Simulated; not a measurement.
# Pd3O6Ag6, r2SCAN: a self-consistent calculation at fixed positions

Program: an electronic-structure code (development build), plane waves with its own PAW datasets. The cell is a slab in vacuum. It was generated, and needn't be a real material.

## Input

Lengths are in Å, energies in eV and positions fractional. Keys for the starting density, mixing and convergence are left out.

```yaml
crystal:
  lattice:
    - [2.950026, 0.0, 0.0]
    - [-0.015142, -4.618662, 0.0]
    - [0.0, 0.0, 29.76309389]
  atoms:
    - { symbol: Pd, position: [0.253077, 0.730809, 0.33401805] }
    - { symbol: Pd, position: [0.74651, 0.216595, 0.50070652] }
    - { symbol: Pd, position: [0.230877, 0.686177, 0.66658037] }
    - { symbol: O, position: [0.750512, 0.73106, 0.38017336] }
    - { symbol: O, position: [0.235615, 0.208358, 0.54577567] }
    - { symbol: O, position: [0.729901, 0.671962, 0.71304854] }
    - { symbol: O, position: [0.75479, 0.748984, 0.28944255] }
    - { symbol: O, position: [0.244947, 0.216216, 0.45487219] }
    - { symbol: O, position: [0.735175, 0.683587, 0.62031585] }
    - { symbol: Ag, position: [0.744399, 0.229692, 0.38089723] }
    - { symbol: Ag, position: [0.242805, 0.700568, 0.54838482] }
    - { symbol: Ag, position: [0.750293, 0.176064, 0.71441141] }
    - { symbol: Ag, position: [0.747114, 0.252005, 0.28558859] }
    - { symbol: Ag, position: [0.254888, 0.717238, 0.4520461] }
    - { symbol: Ag, position: [0.727177, 0.192602, 0.61895151] }
kpoints:
  mp_grid: { grid: [6, 4, 1], shift: [0.0, 0.0, 0.0] }
magnetization:
  spin_polarized: false
scf:
  occupations: { method: fermi_dirac }
  lower_state_search: "off"
hamiltonian:
  pseudopotentials: { kind: paw }
  xc: r2scan
efield:
  axis: 3
  dipole_correction: true
basis:
  ecutwfc: 500
```

## Result

- Free energy: -69980.5234 eV per cell, -4665.3682 eV per atom (its zero depends on the PAW datasets)
- Energy extrapolated to zero smearing: -69980.5123 eV per cell
- Valence electrons: 204
- k-points at the start of the run: 14
- Spin: not polarised

Electrons near each atom are the smooth valence density's integral over a sphere (radii in Å: Pd 1.40, O 0.95, Ag 1.40). The spheres may overlap, only waves up to 11 Å⁻¹ are summed, and the values aren't ionic charges.

| Atom | Electrons |
|---|---|
| Pd 1 | 17.76 |
| Pd 2 | 17.75 |
| Pd 3 | 17.68 |
| O 4 | 5.65 |
| O 5 | 5.67 |
| O 6 | 5.60 |
| O 7 | 5.63 |
| O 8 | 5.65 |
| O 9 | 5.65 |
| Ag 10 | 17.97 |
| Ag 11 | 17.98 |
| Ag 12 | 17.93 |
| Ag 13 | 17.93 |
| Ag 14 | 17.97 |
| Ag 15 | 17.97 |

Long-wave Fourier components of the smooth valence density, as its integral over the cell times exp(-iG·r), in electrons:

| h k l | d, Å | Re | Im |
|---|---|---|---|
| 0 0 1 | 29.763 | -131 | 0.21 |
| 0 0 2 | 14.882 | 0.18 | -0.04 |
| 0 0 3 | 9.921 | 47.6 | -0.02 |
| 0 0 4 | 7.441 | -0.67 | -0.47 |
| 0 0 5 | 5.953 | -38.8 | 0.93 |
| 0 0 6 | 4.960 | 18.0 | -0.59 |
| 0 1 0 | 4.619 | -0.93 | -6.03 |
| 0 1 1 | 4.564 | 1.19 | 2.39 |
| 0 1 -1 | 4.564 | 1.85 | -1.94 |
| 0 1 2 | 4.411 | -1.67 | 4.31 |
| 0 1 -2 | 4.411 | -0.68 | 4.09 |
| 0 0 7 | 4.252 | 11.3 | -0.13 |
| 0 1 3 | 4.187 | -0.36 | 2.71 |
| 0 1 -3 | 4.187 | -2.82 | 8.75 |

This state isn't known to be the ground state.
